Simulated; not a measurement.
# Hg2Ce2Cs2Se6, PBE: a self-consistent calculation at fixed positions

Program: an electronic-structure code (development build), plane waves with its own PAW datasets. The cell is a slab in vacuum. It was generated, and needn't be a real material.

## Input

Lengths are in Å, energies in eV and positions fractional. Keys for the starting density, mixing and convergence are left out.

```yaml
crystal:
  lattice:
    - [11.928031, 0.0, 0.0]
    - [0.590431, -7.993779, 0.0]
    - [0.0, 0.0, 14.980972]
  atoms:
    - { symbol: Hg, position: [0.855703, 0.219594, 0.212751] }
    - { symbol: Hg, position: [0.29522, 0.970632, 0.082384] }
    - { symbol: Ce, position: [0.000893, 0.979873, 0.012579] }
    - { symbol: Ce, position: [0.558047, 0.10771, 0.135317] }
    - { symbol: Cs, position: [0.761931, 0.53382, 0.035134] }
    - { symbol: Cs, position: [0.25522, 0.497072, 0.018084] }
    - { symbol: Se, position: [0.042217, 0.367979, 0.107701] }
    - { symbol: Se, position: [0.497427, 0.792126, 0.04723] }
    - { symbol: Se, position: [0.145149, 0.811178, 0.146911] }
    - { symbol: Se, position: [0.657005, 0.396812, 0.245334] }
    - { symbol: Se, position: [0.781681, 0.93307, 0.129203] }
    - { symbol: Se, position: [0.311175, 0.224664, 0.211897] }
kpoints:
  mp_grid: { grid: [2, 3, 1], shift: [0.0, 0.0, 0.0] }
magnetization:
  spin_polarized: false
scf:
  occupations: { method: fermi_dirac }
  lower_state_search: "off"
hamiltonian:
  pseudopotentials: { kind: paw }
  xc: pbe
basis:
  ecutwfc: 420
```

## Result

- Free energy: -84939.1172 eV per cell, -7078.2598 eV per atom (its zero depends on the PAW datasets)
- Energy extrapolated to zero smearing: -84938.7641 eV per cell
- Valence electrons: 178
- k-points at the start of the run: 4
- Spin: not polarised

Electrons near each atom are the smooth valence density's integral over a sphere (radii in Å: Hg 1.40, Ce 1.40, Cs 1.40, Se 1.40). The spheres may overlap, only waves up to 11 Å⁻¹ are summed, and the values aren't ionic charges.

| Atom | Electrons |
|---|---|
| Hg 1 | 18.44 |
| Hg 2 | 18.58 |
| Ce 3 | 9.26 |
| Ce 4 | 9.20 |
| Cs 5 | 6.69 |
| Cs 6 | 6.70 |
| Se 7 | 14.78 |
| Se 8 | 14.88 |
| Se 9 | 14.97 |
| Se 10 | 14.82 |
| Se 11 | 14.94 |
| Se 12 | 14.76 |

Long-wave Fourier components of the smooth valence density, as its integral over the cell times exp(-iG·r), in electrons:

| h k l | d, Å | Re | Im |
|---|---|---|---|
| 0 0 1 | 14.981 | 109 | -111 |
| 1 0 0 | 11.896 | 5.00 | -2.46 |
| 1 0 1 | 9.316 | 12.1 | -16.4 |
| 1 0 -1 | 9.316 | -1.28 | -10.6 |
| 0 1 0 | 7.994 | 28.3 | -18.7 |
| 0 0 2 | 7.490 | -2.30 | -101 |
| 0 1 1 | 7.053 | -4.58 | -4.35 |
| 0 1 -1 | 7.053 | 56.2 | 27.2 |
| 1 1 0 | 6.873 | 11.1 | -22.3 |
| 1 -1 0 | 6.420 | -16.2 | -2.07 |
| 1 0 2 | 6.338 | -10.4 | -29.2 |
| 1 0 -2 | 6.338 | 9.44 | -12.7 |
| 1 1 1 | 6.247 | -12.0 | -29.0 |
| 1 1 -1 | 6.247 | 4.71 | -6.09 |

This state isn't known to be the ground state.
